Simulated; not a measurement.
# B2Y, PBE: a self-consistent calculation at fixed positions

Program: an electronic-structure code (development build), plane waves with its own PAW datasets. The cell is a crystal's, with a point defect. It was generated, and needn't be a real material.

## Input

Lengths are in Å, energies in eV and positions fractional. Keys for the starting density, mixing and convergence are left out.

```yaml
crystal:
  lattice:
    - [3.302805, -0.002342, 0.000749]
    - [-1.65343, 2.861654, -0.001102]
    - [0.000883, -0.000992, 3.893309]
  atoms:
    - { symbol: B, position: [0.330033, 0.623828, 0.49888] }
    - { symbol: B, position: [0.631727, 0.345286, 0.513482] }
    - { symbol: "Y", position: [0.026764, 0.995113, 0.035112] }
kpoints:
  mp_grid: { grid: [6, 6, 5], shift: [0.5, 0.0, 0.5] }
magnetization:
  spin_polarized: false
scf:
  occupations: { method: fermi_dirac }
  lower_state_search: "off"
hamiltonian:
  pseudopotentials: { kind: paw }
  xc: pbe
basis:
  ecutwfc: 420
```

## Result

- Free energy: -4161.8212 eV per cell, -1387.2737 eV per atom (its zero depends on the PAW datasets)
- Energy extrapolated to zero smearing: -4161.8005 eV per cell
- Valence electrons: 17
- k-points at the start of the run: 90
- Spin: not polarised

Electrons near each atom are the smooth valence density's integral over a sphere (radii in Å: B 1.15, Y 1.40). The spheres may overlap, only waves up to 11 Å⁻¹ are summed, and the values aren't ionic charges.

| Atom | Electrons |
|---|---|
| B 1 | 3.00 |
| B 2 | 3.00 |
| Y 3 | 9.15 |

Long-wave Fourier components of the smooth valence density, as its integral over the cell times exp(-iG·r), in electrons:

| h k l | d, Å | Re | Im |
|---|---|---|---|
| 0 0 1 | 3.893 | 2.83 | -1.38 |
| 1 -1 0 | 2.862 | 4.28 | -1.01 |
| 0 1 0 | 2.861 | 3.28 | -0.02 |
| 1 0 0 | 2.859 | 3.37 | -1.03 |
| 1 -1 1 | 2.307 | 3.79 | -1.48 |
| 0 1 -1 | 2.306 | 4.56 | 1.04 |
| 1 -1 -1 | 2.305 | 3.95 | 0.09 |
| 0 1 1 | 2.305 | 4.73 | -0.61 |
| 1 0 1 | 2.304 | 4.30 | -1.29 |
| 1 0 -1 | 2.304 | 4.70 | 0.35 |
| 0 0 2 | 1.947 | 3.17 | -1.16 |
| 1 -2 0 | 1.653 | 1.84 | -0.40 |
| 2 -1 0 | 1.651 | 1.76 | -0.60 |
| 1 1 0 | 1.651 | 2.02 | -0.16 |

This state isn't known to be the ground state.
